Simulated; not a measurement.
# CdGaAu, r2SCAN with spin-orbit coupling: a self-consistent calculation at fixed positions

Program: an electronic-structure code (development build), plane waves with its own PAW datasets. The cell is a known structure type with other elements put in, then strained and with its atoms displaced. It was generated, and needn't be a real material.

## Input

Lengths are in Å, energies in eV and positions fractional. Keys for the starting density, mixing and convergence are left out.

```yaml
crystal:
  lattice:
    - [0.034975, 3.056653, 3.126224]
    - [3.078864, 0.038835, 3.122364]
    - [3.040194, 3.014123, 0.077505]
  atoms:
    - { symbol: Cd, position: [0.532841, 0.469973, 0.504645] }
    - { symbol: Ga, position: [0.008759, 0.980423, 0.014571] }
    - { symbol: Au, position: [0.263306, 0.250297, 0.22481] }
kpoints:
  mp_grid: { grid: [5, 5, 5], shift: [0.0, 0.5, 0.0] }
magnetization:
  noncollinear: true
  spin_orbit: true
scf:
  occupations: { method: fermi_dirac }
hamiltonian:
  pseudopotentials: { kind: paw_fr }
  xc: r2scan
basis:
  ecutwfc: 500
```

## Result

- Free energy: -25186.6525 eV per cell, -8395.5508 eV per atom (its zero depends on the PAW datasets)
- Energy extrapolated to zero smearing: -25186.6363 eV per cell
- Valence electrons: 52
- k-points at the start of the run: 63
- Spin: spinor wavefunctions, with every site's spin moment under 0.01 μB

Electrons near each atom are the smooth valence density's integral over a sphere (radii in Å: Cd 1.40, Ga 1.40, Au 1.40). The spheres may overlap, only waves up to 11 Å⁻¹ are summed, and the values aren't ionic charges.

| Atom | Electrons |
|---|---|
| Cd 1 | 18.99 |
| Ga 2 | 12.07 |
| Au 3 | 18.22 |

Long-wave Fourier components of the smooth valence density, as its integral over the cell times exp(-iG·r), in electrons:

| h k l | d, Å | Re | Im |
|---|---|---|---|
| 1 1 1 | 3.576 | -6.00 | 13.8 |
| 1 0 0 | 3.523 | -5.79 | -10.7 |
| 0 1 0 | 3.517 | -4.83 | -14.8 |
| 0 0 1 | 3.458 | -2.88 | -13.4 |
| 1 1 0 | 3.084 | 10.9 | 1.41 |
| 0 1 1 | 3.041 | 10.8 | 0.60 |
| 1 0 1 | 3.015 | 10.4 | -5.37 |
| 1 2 1 | 2.192 | 25.6 | 2.76 |
| 2 1 1 | 2.185 | 25.3 | -3.23 |
| 1 -1 0 | 2.143 | 24.2 | -5.78 |
| 1 0 -1 | 2.140 | 24.7 | -3.36 |
| 1 1 2 | 2.139 | 24.8 | 0.18 |
| 0 1 -1 | 2.128 | 24.4 | 2.47 |
| 2 2 1 | 1.880 | -2.02 | -5.38 |

This state isn't known to be the ground state.
